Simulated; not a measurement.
# V4Co4Si4, PBE: a self-consistent calculation at fixed positions

Program: an electronic-structure code (development build), plane waves with its own PAW datasets. The cell matches entry 8102916 of the Crystallography Open Database, at 0.974 times its volume per atom.

## Input

Lengths are in Å, energies in eV and positions fractional. Keys for the starting density, mixing and convergence are left out.

```yaml
crystal:
  lattice:
    - [5.901365, 0.0, 0.0]
    - [0.0, 3.564847, 0.0]
    - [0.0, 0.0, 6.795848]
  atoms:
    - { symbol: V, position: [0.025, 0.25, 0.82161] }
    - { symbol: V, position: [0.475, 0.75, 0.32161] }
    - { symbol: V, position: [0.525, 0.25, 0.67839] }
    - { symbol: V, position: [0.975, 0.75, 0.17839] }
    - { symbol: Co, position: [0.14461, 0.25, 0.4399] }
    - { symbol: Co, position: [0.35539, 0.75, 0.9399] }
    - { symbol: Co, position: [0.64461, 0.25, 0.0601] }
    - { symbol: Co, position: [0.85539, 0.75, 0.5601] }
    - { symbol: Si, position: [0.2666, 0.25, 0.1243] }
    - { symbol: Si, position: [0.2334, 0.75, 0.6243] }
    - { symbol: Si, position: [0.7666, 0.25, 0.3757] }
    - { symbol: Si, position: [0.7334, 0.75, 0.8757] }
kpoints:
  mp_grid: { grid: [3, 5, 3], shift: [0.5, 0.0, 0.5] }
magnetization:
  spin_polarized: false
scf:
  occupations: { method: fermi_dirac }
  lower_state_search: "off"
hamiltonian:
  pseudopotentials: { kind: paw }
  xc: pbe
basis:
  ecutwfc: 420
```

## Result

- Free energy: -34704.7940 eV per cell, -2892.0662 eV per atom (its zero depends on the PAW datasets)
- Energy extrapolated to zero smearing: -34704.6662 eV per cell
- Valence electrons: 136
- k-points at the start of the run: 12
- Spin: not polarised

Electrons near each atom are the smooth valence density's integral over a sphere (radii in Å: V 1.40, Co 1.39, Si 1.40). The spheres may overlap, only waves up to 11 Å⁻¹ are summed, and the values aren't ionic charges.

| Atom | Electrons |
|---|---|
| V 1 | 12.36 |
| V 2 | 12.36 |
| V 3 | 12.36 |
| V 4 | 12.36 |
| Co 5 | 17.41 |
| Co 6 | 17.41 |
| Co 7 | 17.41 |
| Co 8 | 17.41 |
| Si 9 | 4.25 |
| Si 10 | 4.25 |
| Si 11 | 4.25 |
| Si 12 | 4.25 |

Long-wave Fourier components of the smooth valence density, as its integral over the cell times exp(-iG·r), in electrons:

| h k l | d, Å | Re | Im |
|---|---|---|---|
| 1 0 1 | 4.456 | -16.4 | 0.00 |
| 1 0 -1 | 4.456 | -16.4 | 0.00 |
| 0 0 2 | 3.398 | 16.6 | 0.00 |
| 0 1 1 | 3.157 | 8.40 | 0.00 |
| 0 1 -1 | 3.157 | -8.40 | 0.00 |
| 2 0 0 | 2.951 | 14.9 | 0.00 |
| 1 0 2 | 2.945 | 26.9 | 0.00 |
| 1 0 -2 | 2.945 | -26.9 | 0.00 |
| 1 1 1 | 2.784 | 30.9 | 0.00 |
| 1 1 -1 | 2.784 | 30.9 | 0.00 |
| 1 -1 1 | 2.784 | -30.9 | 0.00 |
| 1 -1 -1 | 2.784 | -30.9 | 0.00 |
| 2 0 1 | 2.707 | -8.06 | 0.00 |
| 2 0 -1 | 2.707 | 8.06 | 0.00 |

This state isn't known to be the ground state.
